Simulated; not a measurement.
# Ce2Ru4, r2SCAN: a self-consistent calculation at fixed positions

Program: an electronic-structure code (development build), plane waves with its own PAW datasets. The cell is disordered. It was generated, and needn't be a real material.

## Input

Lengths are in Å, energies in eV and positions fractional. Keys for the starting density, mixing and convergence are left out.

```yaml
crystal:
  lattice:
    - [5.258591, -0.331161, -0.308134]
    - [-0.197583, 4.739985, -0.6645]
    - [-0.333721, 0.23138, 5.063237]
  atoms:
    - { symbol: Ce, position: [0.451909, 0.184188, 0.661994] }
    - { symbol: Ce, position: [0.068195, 0.927632, 0.033899] }
    - { symbol: Ru, position: [0.799954, 0.820326, 0.475954] }
    - { symbol: Ru, position: [0.9761, 0.409697, 0.691294] }
    - { symbol: Ru, position: [0.797689, 0.40322, 0.133551] }
    - { symbol: Ru, position: [0.340763, 0.47573, 0.201606] }
kpoints:
  mp_grid: { grid: [4, 4, 4], shift: [0.0, 0.5, 0.5] }
magnetization:
  spin_polarized: false
scf:
  occupations: { method: fermi_dirac }
  lower_state_search: standard
hamiltonian:
  pseudopotentials: { kind: paw }
  xc: r2scan
basis:
  ecutwfc: 500
```

## Result

- Free energy: -36740.9063 eV per cell, -6123.4844 eV per atom (its zero depends on the PAW datasets)
- Energy extrapolated to zero smearing: -36740.7566 eV per cell
- Valence electrons: 88
- k-points at the start of the run: 32
- Spin: not polarised

Electrons near each atom are the smooth valence density's integral over a sphere (radii in Å: Ce 1.40, Ru 1.40). The spheres may overlap, only waves up to 11 Å⁻¹ are summed, and the values aren't ionic charges.

| Atom | Electrons |
|---|---|
| Ce 1 | 9.50 |
| Ce 2 | 9.59 |
| Ru 3 | 15.17 |
| Ru 4 | 15.24 |
| Ru 5 | 15.31 |
| Ru 6 | 15.16 |

Long-wave Fourier components of the smooth valence density, as its integral over the cell times exp(-iG·r), in electrons:

| h k l | d, Å | Re | Im |
|---|---|---|---|
| 1 0 0 | 5.205 | 13.8 | 10.3 |
| 0 0 1 | 5.011 | -1.30 | -6.87 |
| 0 1 0 | 4.743 | -18.6 | -8.43 |
| 1 0 -1 | 3.884 | 1.79 | -16.0 |
| 1 -1 0 | 3.711 | 2.86 | -3.28 |
| 0 1 -1 | 3.639 | -12.9 | -16.0 |
| 1 0 1 | 3.387 | 0.83 | -0.84 |
| 1 1 0 | 3.332 | -6.30 | 4.24 |
| 0 1 1 | 3.279 | -1.36 | 1.03 |
| 1 -1 -1 | 3.005 | -8.53 | 5.65 |
| 1 1 -1 | 3.005 | 13.1 | 5.66 |
| 1 -1 1 | 2.960 | -4.30 | -16.5 |
| 2 0 0 | 2.603 | -4.07 | 19.0 |
| 1 1 1 | 2.590 | 20.6 | -20.5 |

This state isn't known to be the ground state.
